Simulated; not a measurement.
# Co2B2Nb2, PBE: a self-consistent calculation at fixed positions

Program: an electronic-structure code (development build), plane waves with its own PAW datasets. The cell is a known structure type with other elements put in, then strained and with its atoms displaced. It was generated, and needn't be a real material.

## Input

Lengths are in Å, energies in eV and positions fractional. Keys for the starting density, mixing and convergence are left out.

```yaml
crystal:
  lattice:
    - [3.261641, -0.037097, 0.01583]
    - [1.707159, -6.561986, -0.006581]
    - [-0.015089, -0.006715, -3.128004]
  atoms:
    - { symbol: Co, position: [0.319154, 0.388124, 0.73578] }
    - { symbol: Co, position: [0.774251, 0.597301, 0.215556] }
    - { symbol: B, position: [0.437134, 0.086566, 0.756125] }
    - { symbol: B, position: [0.538654, 0.896246, 0.245634] }
    - { symbol: Nb, position: [0.065687, 0.806276, 0.760173] }
    - { symbol: Nb, position: [0.895548, 0.190951, 0.229248] }
kpoints:
  mp_grid: { grid: [6, 3, 6], shift: [0.5, 0.0, 0.0] }
magnetization:
  spin_polarized: false
scf:
  occupations: { method: fermi_dirac }
  lower_state_search: "off"
hamiltonian:
  pseudopotentials: { kind: paw }
  xc: pbe
basis:
  ecutwfc: 420
```

## Result

- Free energy: -19670.5952 eV per cell, -3278.4325 eV per atom (its zero depends on the PAW datasets)
- Energy extrapolated to zero smearing: -19670.5002 eV per cell
- Valence electrons: 66
- k-points at the start of the run: 54
- Spin: not polarised

Electrons near each atom are the smooth valence density's integral over a sphere (radii in Å: Co 1.39, B 1.15, Nb 1.40). The spheres may overlap, only waves up to 11 Å⁻¹ are summed, and the values aren't ionic charges.

| Atom | Electrons |
|---|---|
| Co 1 | 17.12 |
| Co 2 | 17.15 |
| B 3 | 3.26 |
| B 4 | 3.28 |
| Nb 5 | 11.77 |
| Nb 6 | 11.72 |

Long-wave Fourier components of the smooth valence density, as its integral over the cell times exp(-iG·r), in electrons:

| h k l | d, Å | Re | Im |
|---|---|---|---|
| 0 1 0 | 6.542 | -13.0 | -0.85 |
| 0 2 0 | 3.271 | -3.42 | 0.54 |
| 1 1 0 | 3.181 | -4.17 | 4.27 |
| 1 0 0 | 3.147 | 5.93 | 2.35 |
| 0 0 1 | 3.128 | 3.14 | 0.31 |
| 0 1 1 | 2.827 | 3.66 | 2.31 |
| 0 1 -1 | 2.817 | -5.27 | 1.34 |
| 1 2 0 | 2.641 | 16.3 | -5.11 |
| 1 -1 0 | 2.583 | 12.5 | -5.79 |
| 0 2 1 | 2.266 | -24.7 | -5.05 |
| 0 2 -1 | 2.256 | 24.6 | -1.53 |
| 1 1 -1 | 2.240 | 22.7 | -6.14 |
| 1 0 -1 | 2.230 | -23.0 | 8.59 |
| 1 1 1 | 2.221 | -23.8 | 0.92 |

This state isn't known to be the ground state.
